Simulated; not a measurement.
# Nd2Pd2P2, PBE: a self-consistent calculation at fixed positions

Program: an electronic-structure code (development build), plane waves with its own PAW datasets. The cell is strained, with displaced atoms. It was generated, and needn't be a real material.

## Input

Lengths are in Å, energies in eV and positions fractional. Keys for the starting density, mixing and convergence are left out.

```yaml
crystal:
  lattice:
    - [2.037878, 3.53438, -0.002221]
    - [-2.142423, 3.594739, 0.033469]
    - [-0.064939, 0.032827, 7.643188]
  atoms:
    - { symbol: Nd, position: [0.043278, 0.06353, 0.475015] }
    - { symbol: Nd, position: [0.998908, 0.003373, 0.024111] }
    - { symbol: Pd, position: [0.717384, 0.609581, 0.736797] }
    - { symbol: Pd, position: [0.415217, 0.339543, 0.246664] }
    - { symbol: P, position: [0.289253, 0.389063, 0.73916] }
    - { symbol: P, position: [0.613083, 0.68688, 0.253023] }
kpoints:
  mp_grid: { grid: [5, 5, 3], shift: [0.0, 0.0, 0.5] }
magnetization:
  spin_polarized: true
scf:
  occupations: { method: fermi_dirac, width: 0.0254 }
hamiltonian:
  pseudopotentials: { kind: paw }
  xc: pbe
basis:
  ecutwfc: 420
```

## Result

- Free energy: -30123.1503 eV per cell, -5020.5251 eV per atom (its zero depends on the PAW datasets)
- Energy extrapolated to zero smearing: -30123.1440 eV per cell
- Valence electrons: 74
- k-points at the start of the run: 38
- Spin: collinear
- Total spin moment of the cell: about 6.3 μB

Electrons near each atom are the smooth valence density's integral over a sphere (radii in Å: Nd 1.40, Pd 1.40, P 1.39). The spheres may overlap, only waves up to 11 Å⁻¹ are summed, and the values aren't ionic charges. The spin moments are the program's own, from other spheres that don't overlap.

| Atom | Electrons | Spin moment, μB |
|---|---|---|
| Nd 1 | 11.71 | 3.06 |
| Nd 2 | 11.64 | 3.12 |
| Pd 3 | 17.76 | -0.04 |
| Pd 4 | 17.98 | -0.04 |
| P 5 | 5.18 | -0.03 |
| P 6 | 5.60 | -0.03 |

Long-wave Fourier components of the smooth valence density, as its integral over the cell times exp(-iG·r), in electrons:

| h k l | d, Å | Re | Im |
|---|---|---|---|
| 0 0 1 | 7.642 | -1.42 | -3.78 |
| 0 0 2 | 3.821 | -16.3 | -3.02 |
| 0 1 0 | 3.651 | -4.72 | -5.41 |
| 1 1 0 | 3.563 | 6.65 | -3.78 |
| 1 0 0 | 3.560 | -0.84 | 3.34 |
| 0 1 1 | 3.319 | -14.1 | -4.15 |
| 0 1 -1 | 3.270 | 16.7 | 7.76 |
| 1 1 1 | 3.240 | 20.7 | -2.98 |
| 1 0 -1 | 3.240 | 15.5 | -6.14 |
| 1 1 -1 | 3.219 | -16.4 | 13.7 |
| 1 0 1 | 3.214 | -14.8 | 7.98 |
| 0 1 2 | 2.665 | 26.5 | 1.34 |
| 1 0 -2 | 2.618 | 20.6 | -6.43 |
| 1 1 2 | 2.617 | 14.7 | -3.93 |

This state isn't known to be the ground state. An open f shell has many self-consistent states, and a run often ends in a higher one.
